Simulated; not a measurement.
# NaCa2ReO6, a composed functional: a self-consistent calculation at fixed positions

Program: an electronic-structure code (development build), plane waves with its own PAW datasets. The cell is a known structure type with other elements put in, then strained and with its atoms displaced. It was generated, and needn't be a real material.

## Input

Lengths are in Å, energies in eV and positions fractional. Keys for the starting density, mixing and convergence are left out.

```yaml
crystal:
  lattice:
    - [-7.7e-05, 3.938166, 3.98273]
    - [3.927425, 0.087959, 3.894694]
    - [4.034495, 3.9572, -0.019111]
  atoms:
    - { symbol: Na, position: [0.500064, 0.486661, 0.509343] }
    - { symbol: Ca, position: [0.258421, 0.229648, 0.254969] }
    - { symbol: Ca, position: [0.737563, 0.768079, 0.750086] }
    - { symbol: Re, position: [0.99363, 0.005262, 0.98878] }
    - { symbol: O, position: [0.781659, 0.223217, 0.226108] }
    - { symbol: O, position: [0.234449, 0.762207, 0.218917] }
    - { symbol: O, position: [0.229261, 0.766258, 0.777509] }
    - { symbol: O, position: [0.772882, 0.225568, 0.768051] }
    - { symbol: O, position: [0.227188, 0.234215, 0.765865] }
    - { symbol: O, position: [0.774834, 0.761536, 0.22195] }
kpoints:
  mp_grid: { grid: [4, 4, 4], shift: [0.5, 0.0, 0.5] }
magnetization:
  spin_polarized: false
scf:
  occupations: { method: cold, width: 0.0355 }
  lower_state_search: "off"
hamiltonian:
  pseudopotentials: { kind: paw }
  xc: { exchange: rpbe, correlation: lda }
basis:
  ecutwfc: 420
```

## Result

- Free energy: -19621.9045 eV per cell, -1962.1904 eV per atom (its zero depends on the PAW datasets)
- Energy extrapolated to zero smearing: -19621.9045 eV per cell
- Valence electrons: 80
- k-points at the start of the run: 32
- Spin: not polarised

Electrons near each atom are the smooth valence density's integral over a sphere (radii in Å: Na 1.40, Ca 1.40, Re 1.40, O 0.95). The spheres may overlap, only waves up to 11 Å⁻¹ are summed, and the values aren't ionic charges.

| Atom | Electrons |
|---|---|
| Na 1 | 9.04 |
| Ca 2 | 8.27 |
| Ca 3 | 8.27 |
| Re 4 | 16.13 |
| O 5 | 5.85 |
| O 6 | 5.84 |
| O 7 | 5.87 |
| O 8 | 5.94 |
| O 9 | 5.85 |
| O 10 | 5.84 |

Long-wave Fourier components of the smooth valence density, as its integral over the cell times exp(-iG·r), in electrons:

| h k l | d, Å | Re | Im |
|---|---|---|---|
| 0 0 1 | 4.608 | 7.89 | 1.25 |
| 1 1 1 | 4.581 | 6.78 | 0.70 |
| 1 0 0 | 4.579 | 6.91 | 0.26 |
| 0 1 0 | 4.445 | 8.40 | -0.81 |
| 0 1 1 | 3.979 | 14.9 | 1.85 |
| 1 1 0 | 3.947 | 14.6 | 0.49 |
| 1 0 1 | 3.902 | 14.7 | 0.39 |
| 1 0 -1 | 2.841 | 16.7 | 0.47 |
| 1 1 2 | 2.825 | 16.6 | 0.87 |
| 2 1 1 | 2.800 | 16.2 | 0.17 |
| 1 2 1 | 2.764 | 15.8 | 1.28 |
| 0 1 -1 | 2.750 | 15.8 | 1.02 |
| 1 -1 0 | 2.748 | 15.9 | 0.96 |
| 0 1 2 | 2.426 | -1.25 | 1.18 |

This state isn't known to be the ground state.
